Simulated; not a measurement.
# IAg, RPBE: a self-consistent calculation at fixed positions

Program: an electronic-structure code (development build), plane waves with its own PAW datasets. The cell is strained, with displaced atoms. It was generated, and needn't be a real material.

## Input

Lengths are in Å, energies in eV and positions fractional. Keys for the starting density, mixing and convergence are left out.

```yaml
crystal:
  lattice:
    - [-0.024711, 3.026588, 2.924676]
    - [2.966329, -0.07207, 2.972035]
    - [2.913674, 3.021292, -0.019415]
  atoms:
    - { symbol: I, position: [0.460222, 0.505896, 0.49399] }
    - { symbol: Ag, position: [0.023951, 0.931762, 0.022776] }
kpoints:
  mp_grid: { grid: [5, 5, 5], shift: [0.5, 0.0, 0.0] }
magnetization:
  spin_polarized: false
scf:
  occupations: { method: fermi_dirac }
  lower_state_search: "off"
hamiltonian:
  pseudopotentials: { kind: paw }
  xc: rpbe
basis:
  ecutwfc: 420
```

## Result

- Free energy: -15120.7548 eV per cell, -7560.3774 eV per atom (its zero depends on the PAW datasets)
- Energy extrapolated to zero smearing: -15120.7545 eV per cell
- Valence electrons: 36
- k-points at the start of the run: 63
- Spin: not polarised

Electrons near each atom are the smooth valence density's integral over a sphere (radii in Å: I 1.40, Ag 1.40). The spheres may overlap, only waves up to 11 Å⁻¹ are summed, and the values aren't ionic charges.

| Atom | Electrons |
|---|---|
| I 1 | 15.15 |
| Ag 2 | 17.97 |

Long-wave Fourier components of the smooth valence density, as its integral over the cell times exp(-iG·r), in electrons:

| h k l | d, Å | Re | Im |
|---|---|---|---|
| 0 1 0 | 3.517 | 1.27 | 6.26 |
| 1 0 0 | 3.444 | 2.74 | -4.88 |
| 0 0 1 | 3.436 | 2.40 | -2.40 |
| 1 1 1 | 3.408 | 2.77 | -0.93 |
| 1 0 1 | 3.059 | 22.1 | -0.82 |
| 1 1 0 | 2.957 | 21.8 | 5.55 |
| 0 1 1 | 2.951 | 22.0 | 3.55 |
| 1 -1 0 | 2.152 | 14.6 | -3.08 |
| 0 1 -1 | 2.150 | 14.9 | 4.49 |
| 2 1 1 | 2.103 | 15.1 | 3.16 |
| 1 2 1 | 2.099 | 14.3 | 6.27 |
| 1 1 2 | 2.097 | 15.6 | 1.88 |
| 1 0 -1 | 2.080 | 15.5 | 1.36 |
| 1 -1 1 | 1.859 | 0.16 | -6.88 |

This state isn't known to be the ground state.
